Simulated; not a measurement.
# FeF6Li2, r2SCAN: a self-consistent calculation at fixed positions

Program: an electronic-structure code (development build), plane waves with its own PAW datasets. The cell is a known structure type with other elements put in, at an estimated volume. It was generated, and needn't be a real material.

## Input

Lengths are in Å, energies in eV and positions fractional. Keys for the starting density, mixing and convergence are left out.

```yaml
crystal:
  lattice:
    - [2.47405286, 4.28518545, 0.0]
    - [-2.47405286, 4.28518545, 0.0]
    - [0.0, 0.0, 4.60297327]
  atoms:
    - { symbol: Fe, position: [0.0, 0.0, 0.0] }
    - { symbol: F, position: [0.329, 0.671, 0.259] }
    - { symbol: F, position: [0.0, 0.329, 0.259] }
    - { symbol: F, position: [0.671, 0.0, 0.259] }
    - { symbol: F, position: [0.0, 0.671, 0.741] }
    - { symbol: F, position: [0.671, 0.329, 0.741] }
    - { symbol: F, position: [0.329, 0.0, 0.741] }
    - { symbol: Li, position: [0.3333, 0.3334, 0.5] }
    - { symbol: Li, position: [0.6667, 0.6666, 0.5] }
kpoints:
  mp_grid: { grid: [4, 4, 4], shift: [0.0, 0.0, 0.0] }
magnetization:
  spin_polarized: false
scf:
  occupations: { method: fermi_dirac }
  lower_state_search: "off"
hamiltonian:
  pseudopotentials: { kind: paw }
  xc: r2scan
basis:
  ecutwfc: 500
```

## Result

- Free energy: -9757.7080 eV per cell, -1084.1898 eV per atom (its zero depends on the PAW datasets)
- Energy extrapolated to zero smearing: -9757.5426 eV per cell
- Valence electrons: 64
- k-points at the start of the run: 24
- Spin: not polarised

Electrons near each atom are the smooth valence density's integral over a sphere (radii in Å: Fe 1.40, F 0.96, Li 1.40). The spheres may overlap, only waves up to 11 Å⁻¹ are summed, and the values aren't ionic charges.

| Atom | Electrons |
|---|---|
| Fe 1 | 15.43 |
| F 2 | 6.65 |
| F 3 | 6.65 |
| F 4 | 6.65 |
| F 5 | 6.65 |
| F 6 | 6.65 |
| F 7 | 6.65 |
| Li 8 | 3.56 |
| Li 9 | 3.56 |

Long-wave Fourier components of the smooth valence density, as its integral over the cell times exp(-iG·r), in electrons:

| h k l | d, Å | Re | Im |
|---|---|---|---|
| 0 0 1 | 4.603 | 6.62 | 0.00 |
| 1 0 0 | 4.285 | 11.3 | 0.00 |
| 1 1 0 | 4.285 | 11.3 | 0.00 |
| 0 1 0 | 4.285 | 11.3 | 0.00 |
| 1 0 1 | 3.136 | 13.1 | 0.00 |
| 1 0 -1 | 3.136 | 13.1 | 0.00 |
| 1 1 1 | 3.136 | 13.1 | 0.00 |
| 1 1 -1 | 3.136 | 13.1 | 0.00 |
| 0 1 1 | 3.136 | 13.1 | 0.00 |
| 0 1 -1 | 3.136 | 13.1 | 0.00 |
| 2 1 0 | 2.474 | -1.21 | 0.00 |
| 1 2 0 | 2.474 | -1.21 | 0.00 |
| 1 -1 0 | 2.474 | -1.21 | 0.00 |
| 0 0 2 | 2.301 | -14.5 | 0.00 |

This state isn't known to be the ground state.
